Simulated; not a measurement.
# Si4Nb4Rh4, a composed functional: a self-consistent calculation at fixed positions

Program: an electronic-structure code (development build), plane waves with its own PAW datasets. The cell is a known structure type with other elements put in, at an estimated volume. It was generated, and needn't be a real material.

## Input

Lengths are in Å, energies in eV and positions fractional. Keys for the starting density, mixing and convergence are left out.

```yaml
crystal:
  lattice:
    - [6.398569, 0.0, 0.0]
    - [0.0, 3.76617, 0.0]
    - [0.0, 0.0, 7.335337]
  atoms:
    - { symbol: Si, position: [0.7788, 0.25, 0.6345] }
    - { symbol: Si, position: [0.7212, 0.75, 0.1345] }
    - { symbol: Si, position: [0.2788, 0.25, 0.8655] }
    - { symbol: Si, position: [0.2212, 0.75, 0.3655] }
    - { symbol: Nb, position: [0.0263, 0.25, 0.1728] }
    - { symbol: Nb, position: [0.4737, 0.75, 0.6728] }
    - { symbol: Nb, position: [0.5263, 0.25, 0.3272] }
    - { symbol: Nb, position: [0.9737, 0.75, 0.8272] }
    - { symbol: Rh, position: [0.1473, 0.25, 0.5659] }
    - { symbol: Rh, position: [0.3527, 0.75, 0.0659] }
    - { symbol: Rh, position: [0.6473, 0.25, 0.9341] }
    - { symbol: Rh, position: [0.8527, 0.75, 0.4341] }
kpoints:
  mp_grid: { grid: [3, 5, 3], shift: [0.5, 0.0, 0.0] }
magnetization:
  spin_polarized: false
scf:
  occupations: { method: fermi_dirac }
  lower_state_search: "off"
hamiltonian:
  pseudopotentials: { kind: paw }
  xc:
    exchange: { pbe: { weight: 1.0, kappa: 0.903, mu: 0.2001 } }
    correlation: { pbe: { weight: 1.0, beta: 0.0347 } }
basis:
  ecutwfc: 420
```

## Result

- Free energy: -46390.5484 eV per cell, -3865.8790 eV per atom (its zero depends on the PAW datasets)
- Energy extrapolated to zero smearing: -46390.4745 eV per cell
- Valence electrons: 136
- k-points at the start of the run: 12
- Spin: not polarised

Electrons near each atom are the smooth valence density's integral over a sphere (radii in Å: Si 1.40, Nb 1.40, Rh 1.40). The spheres may overlap, only waves up to 11 Å⁻¹ are summed, and the values aren't ionic charges.

| Atom | Electrons |
|---|---|
| Si 1 | 4.09 |
| Si 2 | 4.09 |
| Si 3 | 4.09 |
| Si 4 | 4.09 |
| Nb 5 | 11.34 |
| Nb 6 | 11.34 |
| Nb 7 | 11.34 |
| Nb 8 | 11.34 |
| Rh 9 | 16.69 |
| Rh 10 | 16.69 |
| Rh 11 | 16.69 |
| Rh 12 | 16.69 |

Long-wave Fourier components of the smooth valence density, as its integral over the cell times exp(-iG·r), in electrons:

| h k l | d, Å | Re | Im |
|---|---|---|---|
| 1 0 1 | 4.822 | -14.0 | 0.00 |
| 1 0 -1 | 4.822 | -14.0 | 0.00 |
| 0 0 2 | 3.668 | 14.1 | 0.00 |
| 0 1 1 | 3.350 | -3.65 | 0.00 |
| 0 1 -1 | 3.350 | 3.65 | 0.00 |
| 2 0 0 | 3.199 | 9.97 | 0.00 |
| 1 0 2 | 3.182 | -25.4 | 0.00 |
| 1 0 -2 | 3.182 | 25.4 | 0.00 |
| 1 1 1 | 2.968 | 26.2 | 0.00 |
| 1 1 -1 | 2.968 | 26.2 | 0.00 |
| 1 -1 1 | 2.968 | -26.2 | 0.00 |
| 1 -1 -1 | 2.968 | -26.2 | 0.00 |
| 2 0 1 | 2.933 | 7.60 | 0.00 |
| 2 0 -1 | 2.933 | -7.60 | 0.00 |

This state isn't known to be the ground state.
